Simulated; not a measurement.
# Cu2Sc2O4, PBE: a self-consistent calculation at fixed positions

Program: an electronic-structure code (development build), plane waves with its own PAW datasets. The cell matches entry 4000162 of the Crystallography Open Database, at 1.022 times its volume per atom.

## Input

Lengths are in Å, energies in eV and positions fractional. Keys for the starting density, mixing and convergence are left out.

```yaml
crystal:
  lattice:
    - [1.620894, 2.807467, 0.0]
    - [-1.620894, 2.807467, 0.0]
    - [0.0, 0.0, 11.488591]
  atoms:
    - { symbol: Cu, position: [0.3333, 0.3334, 0.25] }
    - { symbol: Cu, position: [0.6666, 0.6667, 0.75] }
    - { symbol: Sc, position: [0.0, 0.0, 0.0] }
    - { symbol: Sc, position: [0.0, 0.0, 0.5] }
    - { symbol: O, position: [0.3333, 0.3334, 0.08953] }
    - { symbol: O, position: [0.6666, 0.6667, 0.58953] }
    - { symbol: O, position: [0.3333, 0.3334, 0.41047] }
    - { symbol: O, position: [0.6667, 0.6667, 0.91047] }
kpoints:
  mp_grid: { grid: [6, 6, 2], shift: [0.0, 0.0, 0.5] }
magnetization:
  spin_polarized: false
scf:
  occupations: { method: fermi_dirac }
  lower_state_search: "off"
hamiltonian:
  pseudopotentials: { kind: paw }
  xc: pbe
basis:
  ecutwfc: 420
```

## Result

- Free energy: -19800.7698 eV per cell, -2475.0962 eV per atom (its zero depends on the PAW datasets)
- Energy extrapolated to zero smearing: -19800.7698 eV per cell
- Valence electrons: 84
- k-points at the start of the run: 36
- Spin: not polarised

Electrons near each atom are the smooth valence density's integral over a sphere (radii in Å: Cu 1.40, Sc 1.40, O 0.95). The spheres may overlap, only waves up to 11 Å⁻¹ are summed, and the values aren't ionic charges.

| Atom | Electrons |
|---|---|
| Cu 1 | 18.92 |
| Cu 2 | 18.92 |
| Sc 3 | 9.89 |
| Sc 4 | 9.89 |
| O 5 | 5.76 |
| O 6 | 5.76 |
| O 7 | 5.76 |
| O 8 | 5.76 |

Long-wave Fourier components of the smooth valence density, as its integral over the cell times exp(-iG·r), in electrons:

| h k l | d, Å | Re | Im |
|---|---|---|---|
| 0 0 2 | 5.744 | -7.12 | 0.00 |
| 0 0 4 | 2.872 | 29.8 | 0.00 |
| 0 1 0 | 2.808 | -10.9 | 0.01 |
| 1 0 0 | 2.808 | -10.9 | -0.01 |
| 1 1 0 | 2.808 | -10.8 | 0.00 |
| 0 1 1 | 2.727 | -31.8 | 0.01 |
| 0 1 -1 | 2.727 | 31.8 | -0.01 |
| 1 0 1 | 2.727 | -31.8 | -0.01 |
| 1 0 -1 | 2.727 | 31.8 | 0.01 |
| 1 1 1 | 2.727 | 31.8 | 0.00 |
| 1 1 -1 | 2.727 | -31.8 | 0.00 |
| 0 1 2 | 2.522 | 20.6 | 0.00 |
| 0 1 -2 | 2.522 | 20.6 | 0.00 |
| 1 0 2 | 2.522 | 20.6 | 0.01 |

This state isn't known to be the ground state.
